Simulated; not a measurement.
# Ni2SrSb2, a composed functional: a self-consistent calculation at fixed positions

Program: an electronic-structure code (development build), plane waves with its own PAW datasets. The cell is a slab in vacuum. It was generated, and needn't be a real material.

## Input

Lengths are in Å, energies in eV and positions fractional. Keys for the starting density, mixing and convergence are left out.

```yaml
crystal:
  lattice:
    - [4.487043, 0.0, 0.0]
    - [-0.110554, -4.44848, 0.0]
    - [0.0, 0.0, 13.487252]
  atoms:
    - { symbol: Ni, position: [0.318371, 0.844686, 0.037061], spin: 2.0 }
    - { symbol: Ni, position: [0.825379, 0.274249, 0.030405], spin: -2.0 }
    - { symbol: Sr, position: [0.374403, 0.294381, 0.251752], spin: 0.0 }
    - { symbol: Sb, position: [0.890875, 0.741525, 0.346523], spin: 0.0 }
    - { symbol: Sb, position: [0.85092, 0.684301, 0.155874], spin: 0.0 }
kpoints:
  mp_grid: { grid: [4, 4, 1], shift: [0.0, 0.5, 0.0] }
magnetization:
  spin_polarized: true
scf:
  occupations: { method: fermi_dirac, width: 0.0458 }
hamiltonian:
  pseudopotentials: { kind: paw }
  xc:
    exchange: { pbe: { weight: 1.0, kappa: 0.709, mu: 0.1622 } }
    correlation: { lda: 1.0 }
basis:
  ecutwfc: 420
```

## Result

- Free energy: -28223.1953 eV per cell, -5644.6391 eV per atom (its zero depends on the PAW datasets)
- Energy extrapolated to zero smearing: -28223.1786 eV per cell
- Valence electrons: 76
- k-points at the start of the run: 8
- Spin: collinear
- Total spin moment of the cell: about -0.6 μB

Electrons near each atom are the smooth valence density's integral over a sphere (radii in Å: Ni 1.38, Sr 1.40, Sb 1.40). The spheres may overlap, only waves up to 11 Å⁻¹ are summed, and the values aren't ionic charges. The spin moments are the program's own, from other spheres that don't overlap.

| Atom | Electrons | Spin moment, μB |
|---|---|---|
| Ni 1 | 17.07 | -0.34 |
| Ni 2 | 17.15 | -0.30 |
| Sr 3 | 8.08 | 0.00 |
| Sb 4 | 13.22 | 0.01 |
| Sb 5 | 13.30 | 0.00 |

Long-wave Fourier components of the smooth valence density, as the integral over the cell of the density times exp(-iG·r), in electrons:

| h k l | d, Å | Re | Im |
|---|---|---|---|
| 0 0 1 | 13.487 | 34.3 | -40.9 |
| 0 0 2 | 6.744 | 12.9 | -13.6 |
| 0 0 3 | 4.496 | 25.4 | -17.3 |
| 1 0 0 | 4.486 | 11.7 | 11.5 |
| 0 1 0 | 4.449 | -0.66 | 13.2 |
| 1 0 1 | 4.256 | 7.65 | -7.24 |
| 1 0 -1 | 4.256 | -8.77 | 8.84 |
| 0 1 1 | 4.225 | 15.6 | 1.23 |
| 0 1 -1 | 4.225 | -7.68 | -7.62 |
| 1 0 2 | 3.735 | 0.12 | 0.81 |
| 1 0 -2 | 3.735 | -0.88 | -3.31 |
| 0 1 2 | 3.713 | 7.86 | -4.05 |
| 0 1 -2 | 3.713 | 9.56 | -4.79 |
| 0 0 4 | 3.372 | 9.71 | -21.6 |

This state isn't known to be the ground state.
